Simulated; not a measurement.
# GeEu2F7, a composed functional: a self-consistent calculation at fixed positions

Program: an electronic-structure code (development build), plane waves with its own PAW datasets. The cell is a known structure type with other elements put in, at an estimated volume. It was generated, and needn't be a real material.

## Input

Lengths are in Å, energies in eV and positions fractional. Keys for the starting density, mixing and convergence are left out.

```yaml
crystal:
  lattice:
    - [6.58071049, 0.0, 0.0]
    - [0.0, 4.25105041, 0.0]
    - [-2.83758825, 0.0, 5.83341442]
  atoms:
    - { symbol: Ge, position: [0.5, 0.5, 0.0] }
    - { symbol: Eu, position: [0.1922, 0.0, 0.3088] }
    - { symbol: Eu, position: [0.8078, 0.0, 0.6912] }
    - { symbol: F, position: [0.543, 0.0, 0.329] }
    - { symbol: F, position: [0.457, 0.0, 0.671] }
    - { symbol: F, position: [0.1674, 0.0, 0.9546] }
    - { symbol: F, position: [0.8326, 0.0, 0.0454] }
    - { symbol: F, position: [0.2112, 0.5, 0.2932] }
    - { symbol: F, position: [0.7888, 0.5, 0.7068] }
    - { symbol: F, position: [0.0, 0.8928, 0.5] }
kpoints:
  mp_grid: { grid: [3, 4, 3], shift: [0.0, 0.0, 0.5] }
magnetization:
  spin_polarized: false
scf:
  occupations: { method: fermi_dirac }
  lower_state_search: "off"
hamiltonian:
  pseudopotentials: { kind: paw }
  xc: { exchange: { rpbe: 0.31, pbe: 0.69 }, correlation: pbe }
basis:
  ecutwfc: 420
```

## Result

- Free energy: -27496.6234 eV per cell, -2749.6623 eV per atom (its zero depends on the PAW datasets)
- Energy extrapolated to zero smearing: -27495.7441 eV per cell
- Valence electrons: 97
- k-points at the start of the run: 15
- Spin: not polarised

Electrons near each atom are the smooth valence density's integral over a sphere (radii in Å: Ge 1.40, Eu 1.40, F 0.96). The spheres may overlap, only waves up to 11 Å⁻¹ are summed, and the values aren't ionic charges.

| Atom | Electrons |
|---|---|
| Ge 1 | 12.07 |
| Eu 2 | 15.00 |
| Eu 3 | 15.00 |
| F 4 | 6.72 |
| F 5 | 6.72 |
| F 6 | 6.73 |
| F 7 | 6.73 |
| F 8 | 6.77 |
| F 9 | 6.77 |
| F 10 | 6.76 |

Long-wave Fourier components of the smooth valence density, as its integral over the cell times exp(-iG·r), in electrons:

| h k l | d, Å | Re | Im |
|---|---|---|---|
| 1 0 0 | 5.918 | 1.50 | 0.00 |
| 0 0 1 | 5.833 | -1.79 | 0.00 |
| 1 0 -1 | 5.538 | 19.3 | 0.00 |
| 0 1 0 | 4.251 | 31.0 | 3.97 |
| 1 0 1 | 3.465 | -32.6 | 0.00 |
| 1 1 0 | 3.453 | 14.1 | 3.72 |
| 1 -1 0 | 3.453 | 14.1 | -3.72 |
| 0 1 1 | 3.436 | -13.7 | -3.71 |
| 0 1 -1 | 3.436 | -13.7 | -3.71 |
| 1 1 -1 | 3.372 | 16.4 | -3.70 |
| 1 -1 -1 | 3.372 | 16.4 | 3.70 |
| 2 0 -1 | 3.280 | 22.6 | 0.00 |
| 1 0 -2 | 3.237 | -22.5 | 0.00 |
| 2 0 0 | 2.959 | -5.25 | 0.00 |

This state isn't known to be the ground state.
